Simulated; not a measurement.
# OH2, r2SCAN: a self-consistent calculation at fixed positions

Program: an electronic-structure code (development build), plane waves with its own PAW datasets. The system is an isolated atom, molecule or cluster in a periodic box.

## Input

Lengths are in Å, energies in eV and positions fractional. Keys for the starting density, mixing and convergence are left out.

```yaml
crystal:
  lattice:
    - [10.258396, 0.0, 0.0]
    - [0.0, 10.777931, 0.0]
    - [0.0, 0.0, 10.969744]
  atoms:
    - { symbol: O, position: [0.505372725, 0.456239421, 0.472681017] }
    - { symbol: H, position: [0.521164025, 0.455754343, 0.552214796] }
    - { symbol: H, position: [0.478835975, 0.544245657, 0.447785204] }
kpoints:
  mp_grid: { grid: [1, 1, 1], shift: [0.0, 0.0, 0.0] }
magnetization:
  spin_polarized: false
scf:
  occupations: { method: fixed }
  lower_state_search: "off"
hamiltonian:
  pseudopotentials: { kind: paw }
  xc: r2scan
basis:
  ecutwfc: 500
```

## Result

- Free energy: -600.1028 eV per cell, -200.0343 eV per atom (its zero depends on the PAW datasets)
- Valence electrons: 8
- k-points at the start of the run: 1
- Spin: not polarised

Electrons near each atom are the smooth valence density's integral over a sphere (radii in Å: O 0.95, H 0.66). The spheres may overlap, only waves up to 11 Å⁻¹ are summed, and the values aren't ionic charges.

| Atom | Electrons |
|---|---|
| O 1 | 6.01 |
| H 2 | 1.29 |
| H 3 | 0.91 |

Long-wave Fourier components of the smooth valence density, as its integral over the cell times exp(-iG·r), in electrons:

| h k l | d, Å | Re | Im |
|---|---|---|---|
| 0 0 1 | 10.970 | -7.62 | -1.11 |
| 0 1 0 | 10.778 | -7.47 | -1.75 |
| 1 0 0 | 10.258 | -7.70 | 0.21 |
| 0 1 1 | 7.688 | 6.92 | 2.71 |
| 0 1 -1 | 7.688 | 7.32 | 0.64 |
| 1 0 1 | 7.493 | 7.33 | 0.86 |
| 1 0 -1 | 7.493 | 7.33 | -1.27 |
| 1 1 0 | 7.431 | 7.28 | 1.48 |
| 1 -1 0 | 7.431 | 7.11 | -1.89 |
| 1 1 1 | 6.152 | -6.74 | -2.43 |
| 1 1 -1 | 6.152 | -7.13 | -0.42 |
| 1 -1 1 | 6.152 | -6.98 | 0.82 |
| 1 -1 -1 | 6.152 | -6.58 | 2.79 |
| 0 0 2 | 5.485 | 6.57 | 2.00 |

This state isn't known to be the ground state.
